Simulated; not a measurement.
# Si2Pt2Th, PBE: a self-consistent calculation at fixed positions

Program: an electronic-structure code (development build), plane waves with its own PAW datasets. The cell is strained, with displaced atoms. It was generated, and needn't be a real material.

## Input

Lengths are in Å, energies in eV and positions fractional. Keys for the starting density, mixing and convergence are left out.

```yaml
crystal:
  lattice:
    - [-0.027093, 4.264905, 0.077192]
    - [4.238485, -0.027093, 0.069938]
    - [2.025287, 2.030157, -4.71924]
  atoms:
    - { symbol: Si, position: [0.299319, 0.368546, 0.272774] }
    - { symbol: Si, position: [0.660026, 0.596366, 0.741024] }
    - { symbol: Pt, position: [0.786555, 0.203842, 0.510056] }
    - { symbol: Pt, position: [0.258725, 0.716892, 0.453559] }
    - { symbol: Th, position: [0.028696, 0.005583, 0.970209] }
kpoints:
  mp_grid: { grid: [5, 5, 4], shift: [0.5, 0.5, 0.0] }
magnetization:
  spin_polarized: false
scf:
  occupations: { method: fermi_dirac }
  lower_state_search: "off"
hamiltonian:
  pseudopotentials: { kind: paw }
  xc: pbe
basis:
  ecutwfc: 420
```

## Result

- Free energy: -39553.8783 eV per cell, -7910.7757 eV per atom (its zero depends on the PAW datasets)
- Energy extrapolated to zero smearing: -39553.8442 eV per cell
- Valence electrons: 56
- k-points at the start of the run: 51
- Spin: not polarised

Electrons near each atom are the smooth valence density's integral over a sphere (radii in Å: Si 1.40, Pt 1.40, Th 1.40). The spheres may overlap, only waves up to 11 Å⁻¹ are summed, and the values aren't ionic charges.

| Atom | Electrons |
|---|---|
| Si 1 | 4.91 |
| Si 2 | 3.85 |
| Pt 3 | 17.56 |
| Pt 4 | 17.53 |
| Th 5 | 8.59 |

Long-wave Fourier components of the smooth valence density, as its integral over the cell times exp(-iG·r), in electrons:

| h k l | d, Å | Re | Im |
|---|---|---|---|
| 0 0 1 | 4.788 | -21.7 | -1.89 |
| 1 0 0 | 3.949 | 6.59 | -1.64 |
| 0 1 0 | 3.923 | 4.07 | -0.28 |
| 1 0 1 | 3.842 | -4.33 | -0.04 |
| 0 1 1 | 3.827 | 6.92 | 2.00 |
| 1 -1 0 | 3.026 | -14.3 | 7.91 |
| 1 1 1 | 2.984 | -14.8 | -4.36 |
| 1 0 -1 | 2.602 | 5.39 | -1.19 |
| 0 1 -1 | 2.592 | -0.49 | -0.99 |
| 1 1 0 | 2.591 | 20.8 | 1.34 |
| 1 -1 -1 | 2.560 | 17.8 | -9.89 |
| 1 -1 1 | 2.555 | 19.7 | -4.76 |
| 1 0 2 | 2.511 | 10.7 | 1.16 |
| 0 1 2 | 2.509 | -1.74 | -1.80 |

This state isn't known to be the ground state.
